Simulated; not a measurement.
# Rh2Ge, r2SCAN: a self-consistent calculation at fixed positions

Program: an electronic-structure code (development build), plane waves with its own PAW datasets. The cell is a known structure type with other elements put in, then strained and with its atoms displaced. It was generated, and needn't be a real material.

## Input

Lengths are in Å, energies in eV and positions fractional. Keys for the starting density, mixing and convergence are left out.

```yaml
crystal:
  lattice:
    - [0.018577, 2.700597, 2.7991]
    - [2.789681, 0.064293, 2.753383]
    - [2.805902, 2.671101, 0.048073]
  atoms:
    - { symbol: Rh, position: [0.288741, 0.268408, 0.211049] }
    - { symbol: Rh, position: [0.810785, 0.787877, 0.701051] }
    - { symbol: Ge, position: [0.931586, 0.010086, 0.044838] }
kpoints:
  mp_grid: { grid: [6, 6, 6], shift: [0.5, 0.0, 0.5] }
magnetization:
  spin_polarized: false
scf:
  occupations: { method: fermi_dirac }
  lower_state_search: "off"
hamiltonian:
  pseudopotentials: { kind: paw }
  xc: r2scan
basis:
  ecutwfc: 500
```

## Result

- Free energy: -17132.0556 eV per cell, -5710.6852 eV per atom (its zero depends on the PAW datasets)
- Energy extrapolated to zero smearing: -17132.0282 eV per cell
- Valence electrons: 48
- k-points at the start of the run: 108
- Spin: not polarised

Electrons near each atom are the smooth valence density's integral over a sphere (radii in Å: Rh 1.40, Ge 1.40). The spheres may overlap, only waves up to 11 Å⁻¹ are summed, and the values aren't ionic charges.

| Atom | Electrons |
|---|---|
| Rh 1 | 16.96 |
| Rh 2 | 16.95 |
| Ge 3 | 14.85 |

Long-wave Fourier components of the smooth valence density, as its integral over the cell times exp(-iG·r), in electrons:

| h k l | d, Å | Re | Im |
|---|---|---|---|
| 1 1 1 | 3.203 | 7.82 | 1.32 |
| 1 0 0 | 3.174 | 10.5 | 3.68 |
| 0 0 1 | 3.127 | 8.81 | -2.95 |
| 0 1 0 | 3.102 | 11.2 | -0.86 |
| 0 1 1 | 2.788 | -11.3 | -5.20 |
| 1 1 0 | 2.751 | -8.78 | 12.7 |
| 1 0 1 | 2.652 | -10.3 | 2.05 |
| 1 2 1 | 1.959 | 19.0 | -4.70 |
| 1 0 -1 | 1.958 | 16.1 | -2.47 |
| 2 1 1 | 1.943 | 17.1 | -2.81 |
| 1 1 2 | 1.934 | 19.5 | -0.59 |
| 1 -1 0 | 1.910 | 18.5 | 1.64 |
| 0 1 -1 | 1.877 | 17.5 | -3.75 |
| 1 2 2 | 1.683 | 7.23 | -1.79 |

This state isn't known to be the ground state.
